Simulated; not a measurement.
# YI, PBE: a self-consistent calculation at fixed positions

Program: an electronic-structure code (development build), plane waves with its own PAW datasets. The cell is a known structure type with other elements put in, then strained and with its atoms displaced. It was generated, and needn't be a real material.

## Input

Lengths are in Å, energies in eV and positions fractional. Keys for the starting density, mixing and convergence are left out.

```yaml
crystal:
  lattice:
    - [4.195774, 0.030283, 0.045159]
    - [0.030283, 4.212354, 0.00632]
    - [0.045159, 0.00632, 4.260121]
  atoms:
    - { symbol: "Y", position: [0.521535, 0.551216, 0.469744] }
    - { symbol: I, position: [0.996565, 0.967952, 0.974389] }
kpoints:
  mp_grid: { grid: [4, 4, 4], shift: [0.0, 0.0, 0.5] }
magnetization:
  spin_polarized: false
scf:
  occupations: { method: fermi_dirac }
  lower_state_search: "off"
hamiltonian:
  pseudopotentials: { kind: paw }
  xc: pbe
basis:
  ecutwfc: 420
```

## Result

- Free energy: -11362.2594 eV per cell, -5681.1297 eV per atom (its zero depends on the PAW datasets)
- Energy extrapolated to zero smearing: -11362.2246 eV per cell
- Valence electrons: 28
- k-points at the start of the run: 32
- Spin: not polarised

Electrons near each atom are the smooth valence density's integral over a sphere (radii in Å: Y 1.40, I 1.40). The spheres may overlap, only waves up to 11 Å⁻¹ are summed, and the values aren't ionic charges.

| Atom | Electrons |
|---|---|
| Y 1 | 8.72 |
| I 2 | 15.02 |

Long-wave Fourier components of the smooth valence density, as its integral over the cell times exp(-iG·r), in electrons:

| h k l | d, Å | Re | Im |
|---|---|---|---|
| 0 0 1 | 4.259 | 5.61 | 0.69 |
| 0 1 0 | 4.212 | 5.78 | 4.83 |
| 1 0 0 | 4.195 | 5.70 | 1.24 |
| 1 0 1 | 3.021 | 15.2 | 2.13 |
| 0 1 1 | 2.999 | 14.5 | 2.89 |
| 1 1 0 | 2.994 | 14.4 | -0.06 |
| 0 1 -1 | 2.991 | 14.5 | -2.12 |
| 1 0 -1 | 2.957 | 14.7 | -3.01 |
| 1 -1 0 | 2.951 | 14.8 | -0.83 |
| 1 1 1 | 2.469 | 3.83 | 4.16 |
| 1 -1 1 | 2.441 | 4.53 | -1.61 |
| 1 1 -1 | 2.430 | 5.01 | 2.85 |
| 1 -1 -1 | 2.411 | 3.75 | -2.68 |
| 0 0 2 | 2.130 | 9.77 | 3.46 |

This state isn't known to be the ground state.
